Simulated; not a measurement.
# Sr2Au2Bi2, PBE: a self-consistent calculation at fixed positions

Program: an electronic-structure code (development build), plane waves with its own PAW datasets. The cell is strained, with displaced atoms. It was generated, and needn't be a real material.

## Input

Lengths are in Å, energies in eV and positions fractional. Keys for the starting density, mixing and convergence are left out.

```yaml
crystal:
  lattice:
    - [2.38829, 4.122235, -0.01066]
    - [-2.400096, 4.129051, -0.032607]
    - [0.039715, -0.045203, 8.55451]
  atoms:
    - { symbol: Sr, position: [0.297688, 0.302107, 0.259014] }
    - { symbol: Sr, position: [0.674688, 0.649277, 0.751542] }
    - { symbol: Au, position: [0.052573, 0.94537, 0.982221] }
    - { symbol: Au, position: [0.985078, 0.030743, 0.49779] }
    - { symbol: Bi, position: [0.342815, 0.302526, 0.773224] }
    - { symbol: Bi, position: [0.634231, 0.671524, 0.206271] }
kpoints:
  mp_grid: { grid: [4, 4, 2], shift: [0.5, 0.5, 0.0] }
magnetization:
  spin_polarized: false
scf:
  occupations: { method: fermi_dirac }
  lower_state_search: "off"
hamiltonian:
  pseudopotentials: { kind: paw }
  xc: pbe
basis:
  ecutwfc: 420
```

## Result

- Free energy: -58178.5711 eV per cell, -9696.4285 eV per atom (its zero depends on the PAW datasets)
- Energy extrapolated to zero smearing: -58178.5248 eV per cell
- Valence electrons: 88
- k-points at the start of the run: 16
- Spin: not polarised

Electrons near each atom are the smooth valence density's integral over a sphere (radii in Å: Sr 1.40, Au 1.40, Bi 1.40). The spheres may overlap, only waves up to 11 Å⁻¹ are summed, and the values aren't ionic charges.

| Atom | Electrons |
|---|---|
| Sr 1 | 8.30 |
| Sr 2 | 8.32 |
| Au 3 | 17.69 |
| Au 4 | 17.71 |
| Bi 5 | 13.05 |
| Bi 6 | 13.05 |

Long-wave Fourier components of the smooth valence density, as the integral over the cell of the density times exp(-iG·r), in electrons:

| h k l | d, Å | Re | Im |
|---|---|---|---|
| 0 0 1 | 8.554 | 5.19 | 2.11 |
| 0 0 2 | 4.277 | -3.06 | 2.07 |
| 0 1 0 | 4.146 | 14.1 | 0.53 |
| 1 0 0 | 4.136 | 11.0 | -4.68 |
| 1 1 0 | 4.125 | 11.3 | -4.77 |
| 0 1 -1 | 3.751 | -8.92 | 7.65 |
| 1 1 -1 | 3.731 | 6.24 | -0.81 |
| 1 0 1 | 3.728 | 1.60 | -3.33 |
| 1 0 -1 | 3.720 | -8.07 | -5.83 |
| 0 1 1 | 3.712 | 4.30 | 9.59 |
| 1 1 1 | 3.701 | -9.40 | 0.74 |
| 0 1 -2 | 2.997 | 26.7 | -0.36 |
| 1 1 -2 | 2.985 | 41.5 | -1.75 |
| 1 0 2 | 2.977 | 40.5 | 2.94 |

This state isn't known to be the ground state.
